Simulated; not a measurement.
# Sm2Br2Pt2, LDA: a self-consistent calculation at fixed positions

Program: an electronic-structure code (development build), plane waves with its own PAW datasets. The cell is a known structure type with other elements put in, at an estimated volume. It was generated, and needn't be a real material.

## Input

Lengths are in Å, energies in eV and positions fractional. Keys for the starting density, mixing and convergence are left out.

```yaml
crystal:
  lattice:
    - [4.15859723, 0.0, 0.0]
    - [0.0, 4.15859723, 0.0]
    - [0.0, 0.0, 7.98300389]
  atoms:
    - { symbol: Sm, position: [0.0, 0.5, 0.1789] }
    - { symbol: Sm, position: [0.5, 0.0, 0.8211] }
    - { symbol: Br, position: [0.0, 0.5, 0.6183] }
    - { symbol: Br, position: [0.5, 0.0, 0.3817] }
    - { symbol: Pt, position: [0.0, 0.0, 0.0] }
    - { symbol: Pt, position: [0.5, 0.5, 0.0] }
kpoints:
  mp_grid: { grid: [4, 4, 3], shift: [0.5, 0.5, 0.0] }
magnetization:
  spin_polarized: false
scf:
  occupations: { method: gaussian, width: 0.0113 }
  lower_state_search: "off"
hamiltonian:
  pseudopotentials: { kind: paw }
  xc: lda
basis:
  ecutwfc: 420
```

## Result

- Free energy: -45970.1587 eV per cell, -7661.6931 eV per atom (its zero depends on the PAW datasets)
- Energy extrapolated to zero smearing: -45970.1547 eV per cell
- Valence electrons: 82
- k-points at the start of the run: 6
- Spin: not polarised

Electrons near each atom are the smooth valence density's integral over a sphere (radii in Å: Sm 1.40, Br 1.40, Pt 1.40). The spheres may overlap, only waves up to 11 Å⁻¹ are summed, and the values aren't ionic charges.

| Atom | Electrons |
|---|---|
| Sm 1 | 14.24 |
| Sm 2 | 14.24 |
| Br 3 | 6.02 |
| Br 4 | 6.02 |
| Pt 5 | 17.46 |
| Pt 6 | 17.46 |

Long-wave Fourier components of the smooth valence density, as its integral over the cell times exp(-iG·r), in electrons:

| h k l | d, Å | Re | Im |
|---|---|---|---|
| 0 0 1 | 7.983 | 36.6 | 0.00 |
| 0 0 2 | 3.991 | 14.1 | 0.00 |
| 0 1 1 | 3.688 | 0.00 | 13.3 |
| 0 1 -1 | 3.688 | 0.00 | -13.3 |
| 1 0 1 | 3.688 | 0.00 | -13.3 |
| 1 0 -1 | 3.688 | 0.00 | 13.3 |
| 1 1 0 | 2.941 | -1.20 | 0.00 |
| 1 -1 0 | 2.941 | -1.20 | 0.00 |
| 0 1 2 | 2.880 | 0.00 | 18.4 |
| 0 1 -2 | 2.880 | 0.00 | -18.4 |
| 1 0 2 | 2.880 | 0.00 | -18.4 |
| 1 0 -2 | 2.880 | 0.00 | 18.4 |
| 1 1 1 | 2.759 | 16.6 | 0.00 |
| 1 1 -1 | 2.759 | 16.6 | 0.00 |

This state isn't known to be the ground state.
